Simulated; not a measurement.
# WBr4, LDA: a self-consistent calculation at fixed positions

Program: an electronic-structure code (development build), plane waves with its own PAW datasets. The system is an isolated atom, molecule or cluster in a periodic box.

## Input

Lengths are in Å, energies in eV and positions fractional. Keys for the starting density, mixing and convergence are left out.

```yaml
crystal:
  lattice:
    - [14.420567, 0.0, 0.0]
    - [0.0, 14.420567, 0.0]
    - [0.0, 0.0, 14.420567]
  atoms:
    - { symbol: W, position: [0.5, 0.5, 0.5], spin: 1 }
    - { symbol: Br, position: [0.60574909, 0.60574909, 0.60574909] }
    - { symbol: Br, position: [0.60574909, 0.39425091, 0.39425091] }
    - { symbol: Br, position: [0.39425091, 0.60574909, 0.39425091] }
    - { symbol: Br, position: [0.39425091, 0.39425091, 0.60574909] }
kpoints:
  mp_grid: { grid: [1, 1, 1], shift: [0.0, 0.0, 0.0] }
magnetization:
  spin_polarized: true
scf:
  occupations: { method: fermi_dirac }
hamiltonian:
  pseudopotentials: { kind: paw }
  xc: lda
basis:
  ecutwfc: 420
```

## Result

- Free energy: -20903.0820 eV per cell, -4180.6164 eV per atom (its zero depends on the PAW datasets)
- Energy extrapolated to zero smearing: -20903.0576 eV per cell
- Valence electrons: 42
- k-points at the start of the run: 1
- Spin: collinear
- Total spin moment of the cell: about 2.0 μB

Electrons near each atom are the smooth valence density's integral over a sphere (radii in Å: W 1.40, Br 1.40). The spheres may overlap, only waves up to 11 Å⁻¹ are summed, and the values aren't ionic charges. The spin moments are the program's own, from other spheres that don't overlap.

| Atom | Electrons | Spin moment, μB |
|---|---|---|
| W 1 | 11.87 | 1.34 |
| Br 2 | 5.94 | 0.03 |
| Br 3 | 5.94 | 0.03 |
| Br 4 | 5.94 | 0.03 |
| Br 5 | 5.94 | 0.03 |

Long-wave Fourier components of the smooth valence density, as its integral over the cell times exp(-iG·r), in electrons:

| h k l | d, Å | Re | Im |
|---|---|---|---|
| 0 0 1 | 14.421 | -34.7 | 0.00 |
| 0 1 0 | 14.421 | -34.7 | 0.00 |
| 1 0 0 | 14.421 | -34.7 | 0.00 |
| 0 1 1 | 10.197 | 29.0 | 0.00 |
| 0 1 -1 | 10.197 | 29.0 | 0.00 |
| 1 0 1 | 10.197 | 29.0 | 0.00 |
| 1 0 -1 | 10.197 | 29.0 | 0.00 |
| 1 1 0 | 10.197 | 29.0 | 0.00 |
| 1 -1 0 | 10.197 | 29.0 | 0.00 |
| 1 1 1 | 8.326 | -24.7 | -5.78 |
| 1 1 -1 | 8.326 | -24.7 | 5.78 |
| 1 -1 1 | 8.326 | -24.7 | 5.78 |
| 1 -1 -1 | 8.326 | -24.7 | -5.78 |
| 0 0 2 | 7.210 | 17.9 | 0.00 |

This state isn't known to be the ground state.
